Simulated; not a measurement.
# P8Na2Au2, r2SCAN: a self-consistent calculation at fixed positions

Program: an electronic-structure code (development build), plane waves with its own PAW datasets. The cell is a known structure type with other elements put in, at an estimated volume, with no exact symmetry. It was generated, and needn't be a real material.

## Input

Lengths are in Å, energies in eV and positions fractional. Keys for the starting density, mixing and convergence are left out.

```yaml
crystal:
  lattice:
    - [0.22125689, 6.53186026, -0.13060353]
    - [6.17577683, 0.22125689, 0.0434876]
    - [3.15807564, 3.49801595, -5.80852521]
  atoms:
    - { symbol: P, position: [0.806442, 0.314663, 0.730181] }
    - { symbol: P, position: [0.314892, 0.464499, 0.727972] }
    - { symbol: P, position: [0.452713, 0.960721, 0.727099] }
    - { symbol: P, position: [0.946998, 0.819615, 0.72741] }
    - { symbol: P, position: [0.692702, 0.540877, 0.275374] }
    - { symbol: P, position: [0.187919, 0.692359, 0.254638] }
    - { symbol: P, position: [0.03757, 0.195721, 0.271138] }
    - { symbol: P, position: [0.545809, 0.037842, 0.270357] }
    - { symbol: Na, position: [0.249615, 0.261165, 0.497119] }
    - { symbol: Na, position: [0.7535, 0.762011, 0.503453] }
    - { symbol: Au, position: [0.49273, 0.989315, 0.01207] }
    - { symbol: Au, position: [0.996675, 0.499225, 0.005894] }
kpoints:
  mp_grid: { grid: [3, 4, 3], shift: [0.5, 0.0, 0.5] }
magnetization:
  spin_polarized: false
scf:
  occupations: { method: fermi_dirac }
  lower_state_search: "off"
hamiltonian:
  pseudopotentials: { kind: paw }
  xc: r2scan
basis:
  ecutwfc: 500
```

## Result

- Free energy: -35365.8040 eV per cell, -2947.1503 eV per atom (its zero depends on the PAW datasets)
- Energy extrapolated to zero smearing: -35365.7146 eV per cell
- Valence electrons: 96
- k-points at the start of the run: 19
- Spin: not polarised

Electrons near each atom are the smooth valence density's integral over a sphere (radii in Å: P 1.39, Na 1.40, Au 1.40). The spheres may overlap, only waves up to 11 Å⁻¹ are summed, and the values aren't ionic charges.

| Atom | Electrons |
|---|---|
| P 1 | 4.27 |
| P 2 | 4.45 |
| P 3 | 4.23 |
| P 4 | 4.25 |
| P 5 | 4.58 |
| P 6 | 4.50 |
| P 7 | 4.44 |
| P 8 | 4.31 |
| Na 9 | 8.65 |
| Na 10 | 8.71 |
| Au 11 | 18.44 |
| Au 12 | 18.66 |

Long-wave Fourier components of the smooth valence density, as its integral over the cell times exp(-iG·r), in electrons:

| h k l | d, Å | Re | Im |
|---|---|---|---|
| 1 0 1 | 5.776 | -0.35 | -0.61 |
| 0 0 1 | 5.761 | 12.8 | -1.86 |
| 1 0 0 | 5.572 | 0.13 | 0.01 |
| 0 1 0 | 5.472 | 0.05 | 1.09 |
| 0 1 1 | 5.399 | -0.37 | 0.76 |
| 1 1 1 | 4.643 | -19.8 | -1.15 |
| 1 -1 0 | 4.329 | -19.1 | 1.13 |
| 1 1 2 | 3.647 | -40.2 | 2.08 |
| 1 1 0 | 3.584 | -40.2 | -0.75 |
| 1 -1 1 | 3.528 | -40.1 | 1.14 |
| 1 -1 -1 | 3.397 | -39.6 | -2.65 |
| 1 0 2 | 3.371 | 0.25 | 0.43 |
| 0 1 -1 | 3.284 | 0.04 | 1.32 |
| 2 0 1 | 3.258 | 28.7 | -0.41 |

This state isn't known to be the ground state.
